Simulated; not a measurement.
# Co2Al4O8, a composed functional +U: a self-consistent calculation at fixed positions

Program: an electronic-structure code (development build), plane waves with its own PAW datasets. The cell is a known structure type with other elements put in, at an estimated volume. It was generated, and needn't be a real material.

## Input

Lengths are in Å, energies in eV and positions fractional. Keys for the starting density, mixing and convergence are left out.

```yaml
crystal:
  lattice:
    - [0.0, 4.01423855, 4.01423855]
    - [4.01423855, 0.0, 4.01423855]
    - [4.01423855, 4.01423855, 0.0]
  atoms:
    - { symbol: Co, position: [0.125, 0.125, 0.125] }
    - { symbol: Co, position: [0.875, 0.875, 0.875] }
    - { symbol: Al, position: [0.5, 0.5, 0.5] }
    - { symbol: Al, position: [0.0, 0.5, 0.5] }
    - { symbol: Al, position: [0.5, 0.5, 0.0] }
    - { symbol: Al, position: [0.5, 0.0, 0.5] }
    - { symbol: O, position: [0.2639, 0.2639, 0.2639] }
    - { symbol: O, position: [0.2917, 0.7361, 0.7361] }
    - { symbol: O, position: [0.2639, 0.2639, 0.7083] }
    - { symbol: O, position: [0.7361, 0.2917, 0.7361] }
    - { symbol: O, position: [0.7083, 0.2639, 0.2639] }
    - { symbol: O, position: [0.7361, 0.7361, 0.7361] }
    - { symbol: O, position: [0.2639, 0.7083, 0.2639] }
    - { symbol: O, position: [0.7361, 0.7361, 0.2917] }
kpoints:
  mp_grid: { grid: [4, 4, 4], shift: [0.0, 0.0, 0.0] }
magnetization:
  spin_polarized: false
scf:
  occupations: { method: fermi_dirac }
  lower_state_search: "off"
hamiltonian:
  pseudopotentials: { kind: paw }
  xc:
    exchange: { pbe: { weight: 1.0, kappa: 0.743, mu: 0.126 } }
    correlation: { pbe: { weight: 1.0, beta: 0.0657 } }
  hubbard:
    projectors: all-electron-ortho-atomic
    sites: [{ species: Co, l: d, u: 2.64, j: 0.94 }]
basis:
  ecutwfc: 420
```

## Result

- Free energy: -16754.7128 eV per cell, -1196.7652 eV per atom (its zero depends on the PAW datasets)
- Energy extrapolated to zero smearing: -16754.5034 eV per cell
- Valence electrons: 94
- k-points at the start of the run: 8
- Spin: not polarised

Electrons near each atom are the smooth valence density's integral over a sphere (radii in Å: Co 1.39, Al 1.40, O 0.95). The spheres may overlap, only waves up to 11 Å⁻¹ are summed, and the values aren't ionic charges.

| Atom | Electrons |
|---|---|
| Co 1 | 17.02 |
| Co 2 | 17.02 |
| Al 3 | 3.99 |
| Al 4 | 3.99 |
| Al 5 | 3.99 |
| Al 6 | 3.99 |
| O 7 | 5.84 |
| O 8 | 5.84 |
| O 9 | 5.84 |
| O 10 | 5.84 |
| O 11 | 5.84 |
| O 12 | 5.84 |
| O 13 | 5.84 |
| O 14 | 5.84 |

Eigenvalues of the Hubbard occupation matrices (for one spin):

- Co 1 3d: 0.60 0.60 0.60 0.99 0.99
- Co 2 3d: 0.60 0.60 0.60 0.99 0.99

Long-wave Fourier components of the smooth valence density, as its integral over the cell times exp(-iG·r), in electrons:

| h k l | d, Å | Re | Im |
|---|---|---|---|
| 0 0 1 | 4.635 | 12.3 | 0.00 |
| 0 1 0 | 4.635 | 12.3 | 0.00 |
| 1 0 0 | 4.635 | 12.3 | 0.00 |
| 1 1 1 | 4.635 | -12.3 | 0.00 |
| 0 1 -1 | 2.838 | 25.4 | 0.00 |
| 1 0 -1 | 2.838 | 25.4 | 0.00 |
| 1 1 2 | 2.838 | -25.4 | 0.00 |
| 1 2 1 | 2.838 | -25.4 | 0.00 |
| 1 -1 0 | 2.838 | 25.4 | 0.00 |
| 2 1 1 | 2.838 | -25.4 | 0.00 |
| 0 1 2 | 2.421 | -14.5 | 0.00 |
| 0 2 1 | 2.421 | -14.5 | 0.00 |
| 1 0 2 | 2.421 | -14.5 | 0.00 |
| 1 1 -1 | 2.421 | 14.5 | 0.00 |

This state isn't known to be the ground state.
